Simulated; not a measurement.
# HgSnCu2S4, a composed functional: a self-consistent calculation at fixed positions

Program: an electronic-structure code (development build), plane waves with its own PAW datasets. The cell is disordered. It was generated, and needn't be a real material.

## Input

Lengths are in Å, energies in eV and positions fractional. Keys for the starting density, mixing and convergence are left out.

```yaml
crystal:
  lattice:
    - [5.103012, 0.090248, -1.262425]
    - [0.075604, 6.918314, -0.898133]
    - [0.099586, 0.737696, 5.214994]
  atoms:
    - { symbol: Hg, position: [0.271185, 0.717403, 0.409356] }
    - { symbol: Sn, position: [0.888966, 0.299456, 0.556238] }
    - { symbol: Cu, position: [0.205071, 0.989335, 0.948271] }
    - { symbol: Cu, position: [0.733522, 0.528128, 0.049176] }
    - { symbol: S, position: [0.425587, 0.278615, 0.709828] }
    - { symbol: S, position: [0.191099, 0.582041, 0.88845] }
    - { symbol: S, position: [0.676453, 0.890024, 0.77167] }
    - { symbol: S, position: [0.731799, 0.895423, 0.2842] }
kpoints:
  mp_grid: { grid: [4, 3, 4], shift: [0.0, 0.5, 0.0] }
magnetization:
  spin_polarized: false
scf:
  occupations: { method: fermi_dirac, width: 0.0148 }
  lower_state_search: "off"
hamiltonian:
  pseudopotentials: { kind: paw }
  xc: { exchange: r2scan, correlation: pbe }
basis:
  ecutwfc: 500
```

## Result

- Free energy: -36744.7472 eV per cell, -4593.0934 eV per atom (its zero depends on the PAW datasets)
- Energy extrapolated to zero smearing: -36744.7463 eV per cell
- Valence electrons: 96
- k-points at the start of the run: 26
- Spin: not polarised

Electrons near each atom are the smooth valence density's integral over a sphere (radii in Å: Hg 1.40, Sn 1.40, Cu 1.40, S 1.32). The spheres may overlap, only waves up to 11 Å⁻¹ are summed, and the values aren't ionic charges.

| Atom | Electrons |
|---|---|
| Hg 1 | 18.39 |
| Sn 2 | 11.94 |
| Cu 3 | 17.94 |
| Cu 4 | 17.99 |
| S 5 | 5.13 |
| S 6 | 5.10 |
| S 7 | 5.04 |
| S 8 | 5.07 |

Long-wave Fourier components of the smooth valence density, as its integral over the cell times exp(-iG·r), in electrons:

| h k l | d, Å | Re | Im |
|---|---|---|---|
| 0 1 0 | 6.963 | -4.53 | 14.3 |
| 0 0 1 | 5.141 | 9.94 | 2.39 |
| 1 0 0 | 5.122 | 4.36 | -6.51 |
| 1 1 0 | 4.255 | 16.8 | -27.8 |
| 0 1 1 | 4.186 | 17.3 | 10.2 |
| 1 0 -1 | 4.103 | -4.92 | 2.66 |
| 0 1 -1 | 4.087 | -11.2 | -5.55 |
| 1 -1 0 | 4.008 | -12.6 | -14.8 |
| 1 1 -1 | 3.583 | -9.70 | -14.4 |
| 1 -1 -1 | 3.489 | 20.8 | -38.4 |
| 0 2 0 | 3.481 | 9.61 | 1.06 |
| 1 0 1 | 3.288 | 2.62 | 6.74 |
| 1 1 1 | 3.039 | -9.44 | -24.3 |
| 1 2 0 | 2.967 | -5.67 | 10.1 |

This state isn't known to be the ground state.
